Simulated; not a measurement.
# Mo6NaTe8, a composed functional: a self-consistent calculation at fixed positions

Program: an electronic-structure code (development build), plane waves with its own PAW datasets. The cell is a known structure type with other elements put in, at an estimated volume. It was generated, and needn't be a real material.

## Input

Lengths are in Å, energies in eV and positions fractional. Keys for the starting density, mixing and convergence are left out.

```yaml
crystal:
  lattice:
    - [5.12581, 2.959389, 4.182611]
    - [-5.12581, 2.959389, 4.182611]
    - [0.0, -5.918779, 4.182611]
  atoms:
    - { symbol: Mo, position: [0.4154, 0.5592, 0.2329] }
    - { symbol: Mo, position: [0.2329, 0.4154, 0.5592] }
    - { symbol: Mo, position: [0.5592, 0.2329, 0.4154] }
    - { symbol: Mo, position: [0.5846, 0.4408, 0.7671] }
    - { symbol: Mo, position: [0.7671, 0.5846, 0.4408] }
    - { symbol: Mo, position: [0.4408, 0.7671, 0.5846] }
    - { symbol: Na, position: [0.0, 0.0, 0.0] }
    - { symbol: Te, position: [0.7559, 0.3755, 0.1187] }
    - { symbol: Te, position: [0.1187, 0.7559, 0.3755] }
    - { symbol: Te, position: [0.3755, 0.1187, 0.7559] }
    - { symbol: Te, position: [0.2441, 0.6245, 0.8813] }
    - { symbol: Te, position: [0.8813, 0.2441, 0.6245] }
    - { symbol: Te, position: [0.6245, 0.8813, 0.2441] }
    - { symbol: Te, position: [0.2288, 0.2288, 0.2288] }
    - { symbol: Te, position: [0.7712, 0.7712, 0.7712] }
kpoints:
  mp_grid: { grid: [3, 3, 3], shift: [0.0, 0.0, 0.0] }
magnetization:
  spin_polarized: false
scf:
  occupations: { method: fermi_dirac }
  lower_state_search: "off"
hamiltonian:
  pseudopotentials: { kind: paw }
  xc:
    exchange: { pbe: { weight: 1.0, kappa: 0.487, mu: 0.1113 } }
    correlation: lyp
basis:
  ecutwfc: 420
```

## Result

- Free energy: -85714.3567 eV per cell, -5714.2904 eV per atom (its zero depends on the PAW datasets)
- Energy extrapolated to zero smearing: -85714.1873 eV per cell
- Valence electrons: 221
- k-points at the start of the run: 6
- Spin: not polarised

Electrons near each atom are the smooth valence density's integral over a sphere (radii in Å: Mo 1.40, Na 1.40, Te 1.40). The spheres may overlap, only waves up to 11 Å⁻¹ are summed, and the values aren't ionic charges.

| Atom | Electrons |
|---|---|
| Mo 1 | 12.57 |
| Mo 2 | 12.57 |
| Mo 3 | 12.57 |
| Mo 4 | 12.57 |
| Mo 5 | 12.57 |
| Mo 6 | 12.57 |
| Na 7 | 8.32 |
| Te 8 | 14.19 |
| Te 9 | 14.19 |
| Te 10 | 14.19 |
| Te 11 | 14.19 |
| Te 12 | 14.19 |
| Te 13 | 14.19 |
| Te 14 | 14.22 |
| Te 15 | 14.22 |

Long-wave Fourier components of the smooth valence density, as its integral over the cell times exp(-iG·r), in electrons:

| h k l | d, Å | Re | Im |
|---|---|---|---|
| 0 1 0 | 7.247 | -28.2 | 0.00 |
| 1 0 0 | 7.247 | -28.2 | 0.00 |
| 0 0 1 | 7.247 | -28.2 | 0.00 |
| 0 1 -1 | 5.126 | 9.64 | 0.00 |
| 1 0 -1 | 5.126 | 9.64 | 0.00 |
| 1 -1 0 | 5.126 | 9.64 | 0.00 |
| 1 0 1 | 5.124 | 7.32 | 0.00 |
| 1 1 0 | 5.124 | 7.32 | 0.00 |
| 0 1 1 | 5.124 | 7.32 | 0.00 |
| 1 1 -1 | 4.185 | 10.2 | 0.00 |
| 1 -1 1 | 4.185 | 10.2 | 0.00 |
| 1 -1 -1 | 4.185 | 10.2 | 0.00 |
| 1 1 1 | 4.183 | 13.8 | 0.00 |
| 0 2 0 | 3.624 | -29.2 | 0.00 |

This state isn't known to be the ground state.
